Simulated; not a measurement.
# K2OsO2Cl4, PBE0: a self-consistent calculation at fixed positions

Program: an electronic-structure code (development build), plane waves with its own PAW datasets. The cell is strained, with displaced atoms. It was generated, and needn't be a real material.

## Input

Lengths are in Å, energies in eV and positions fractional. Keys for the starting density, mixing and convergence are left out.

```yaml
crystal:
  lattice:
    - [-3.334591, 3.470626, 4.180236]
    - [3.451082, -3.456695, 4.26216]
    - [3.258414, 3.380518, -4.169108]
  atoms:
    - { symbol: K, position: [0.772915, 0.245979, 0.527374] }
    - { symbol: K, position: [0.257602, 0.742451, 0.502181] }
    - { symbol: Os, position: [0.017465, 0.017105, 0.030061] }
    - { symbol: O, position: [0.216798, 0.204407, 0.033248] }
    - { symbol: O, position: [0.823021, 0.810937, 0.011788] }
    - { symbol: Cl, position: [0.242669, 0.250228, 0.477319] }
    - { symbol: Cl, position: [0.219586, 0.760557, 0.986125] }
    - { symbol: Cl, position: [0.756104, 0.738688, 0.509405] }
    - { symbol: Cl, position: [0.759148, 0.24247, 0.008162] }
kpoints:
  mp_grid: { grid: [2, 2, 3], shift: [0, 0, 0] }
magnetization:
  spin_polarized: false
scf:
  occupations: { method: fermi_dirac }
hamiltonian:
  pseudopotentials: { kind: paw }
  xc: pbe0
basis:
  ecutwfc: 420
```

## Result

The hybrid ran on the mesh above. Its free energy and density were then corrected to a 4×4×4 mesh, by adding the change that a PBE run showed between the two meshes.

- Free energy: -19921.6339 eV per cell, -2213.5149 eV per atom (its zero depends on the PAW datasets)
- Valence electrons: 74
- k-points at the start of the run: 8
- Spin: not polarised

Electrons near each atom are the smooth valence density's integral over a sphere (radii in Å: K 1.40, Os 1.40, O 0.95, Cl 1.28). The spheres may overlap, only waves up to 11 Å⁻¹ are summed, and the values aren't ionic charges.

| Atom | Electrons |
|---|---|
| K 1 | 7.83 |
| K 2 | 7.83 |
| Os 3 | 17.14 |
| O 4 | 5.93 |
| O 5 | 5.92 |
| Cl 6 | 6.51 |
| Cl 7 | 6.41 |
| Cl 8 | 6.28 |
| Cl 9 | 6.33 |

Long-wave Fourier components of the smooth valence density, as its integral over the cell times exp(-iG·r), in electrons:

| h k l | d, Å | Re | Im |
|---|---|---|---|
| 1 0 0 | 5.328 | 18.9 | -1.72 |
| 0 1 0 | 5.323 | 16.4 | -1.51 |
| 0 1 -1 | 5.309 | 19.1 | 1.18 |
| 1 0 -1 | 5.181 | 18.6 | 1.02 |
| 1 -1 0 | 4.847 | 9.68 | -0.20 |
| 0 0 1 | 4.739 | 9.12 | -2.82 |
| 1 1 -1 | 4.220 | 10.9 | -0.15 |
| 1 -1 1 | 3.425 | 13.8 | -7.34 |
| 1 -1 -1 | 3.353 | 13.9 | 2.12 |
| 0 2 -1 | 3.211 | 13.0 | 1.68 |
| 1 1 0 | 3.187 | 12.5 | -1.31 |
| 2 0 -1 | 3.156 | 13.1 | -1.68 |
| 1 1 -2 | 3.117 | 13.1 | 2.60 |
| 1 -2 1 | 2.901 | 12.2 | -1.81 |

This state isn't known to be the ground state.
